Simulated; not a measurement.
# Pr2O6Al2, revPBE: a self-consistent calculation at fixed positions

Program: an electronic-structure code (development build), plane waves with its own PAW datasets. The cell is strained, with displaced atoms. It was generated, and needn't be a real material.

## Input

Lengths are in Å, energies in eV and positions fractional. Keys for the starting density, mixing and convergence are left out.

```yaml
crystal:
  lattice:
    - [2.737462, 1.540359, 4.348766]
    - [-2.689471, 1.438143, 4.355547]
    - [-0.064526, -3.070621, 4.384875]
  atoms:
    - { symbol: Pr, position: [0.241314, 0.266319, 0.224399] }
    - { symbol: Pr, position: [0.721397, 0.770296, 0.732452] }
    - { symbol: O, position: [0.789665, 0.705427, 0.240033] }
    - { symbol: O, position: [0.257456, 0.792072, 0.711055] }
    - { symbol: O, position: [0.677855, 0.239193, 0.817264] }
    - { symbol: O, position: [0.206191, 0.30476, 0.745722] }
    - { symbol: O, position: [0.739493, 0.211672, 0.291684] }
    - { symbol: O, position: [0.288083, 0.769124, 0.198597] }
    - { symbol: Al, position: [0.002179, 0.014943, 0.992933] }
    - { symbol: Al, position: [0.48115, 0.520276, 0.517515] }
kpoints:
  mp_grid: { grid: [4, 4, 4], shift: [0.5, 0.5, 0.0] }
magnetization:
  spin_polarized: false
scf:
  occupations: { method: fermi_dirac }
  lower_state_search: "off"
hamiltonian:
  pseudopotentials: { kind: paw }
  xc: revpbe
basis:
  ecutwfc: 420
```

## Result

- Free energy: -18389.5292 eV per cell, -1838.9529 eV per atom (its zero depends on the PAW datasets)
- Energy extrapolated to zero smearing: -18389.0604 eV per cell
- Valence electrons: 68
- k-points at the start of the run: 32
- Spin: not polarised

Electrons near each atom are the smooth valence density's integral over a sphere (radii in Å: Pr 1.40, O 0.95, Al 1.40). The spheres may overlap, only waves up to 11 Å⁻¹ are summed, and the values aren't ionic charges.

| Atom | Electrons |
|---|---|
| Pr 1 | 10.46 |
| Pr 2 | 10.45 |
| O 3 | 5.79 |
| O 4 | 5.83 |
| O 5 | 5.82 |
| O 6 | 5.84 |
| O 7 | 5.77 |
| O 8 | 5.80 |
| Al 9 | 3.85 |
| Al 10 | 4.08 |

Long-wave Fourier components of the smooth valence density, as the integral over the cell of the density times exp(-iG·r), in electrons:

| h k l | d, Å | Re | Im |
|---|---|---|---|
| 1 0 0 | 4.445 | -2.51 | -0.65 |
| 1 1 1 | 4.363 | -0.43 | 0.06 |
| 0 0 1 | 4.323 | 1.83 | 0.04 |
| 0 1 0 | 4.320 | 0.59 | 0.08 |
| 0 1 1 | 3.856 | -3.75 | -1.04 |
| 1 0 1 | 3.764 | -2.65 | -3.70 |
| 1 1 0 | 3.715 | -4.05 | 0.77 |
| 1 -1 0 | 2.712 | 0.57 | 1.38 |
| 1 0 -1 | 2.695 | 0.16 | 1.00 |
| 2 1 1 | 2.682 | 2.14 | 0.96 |
| 1 1 2 | 2.676 | 1.73 | 3.36 |
| 1 2 1 | 2.657 | 2.36 | 0.35 |
| 0 1 -1 | 2.608 | 1.19 | -1.86 |
| 1 -1 -1 | 2.337 | 1.04 | -0.75 |

This state isn't known to be the ground state. Spin polarisation was switched off, and a magnetic state may lie much lower.
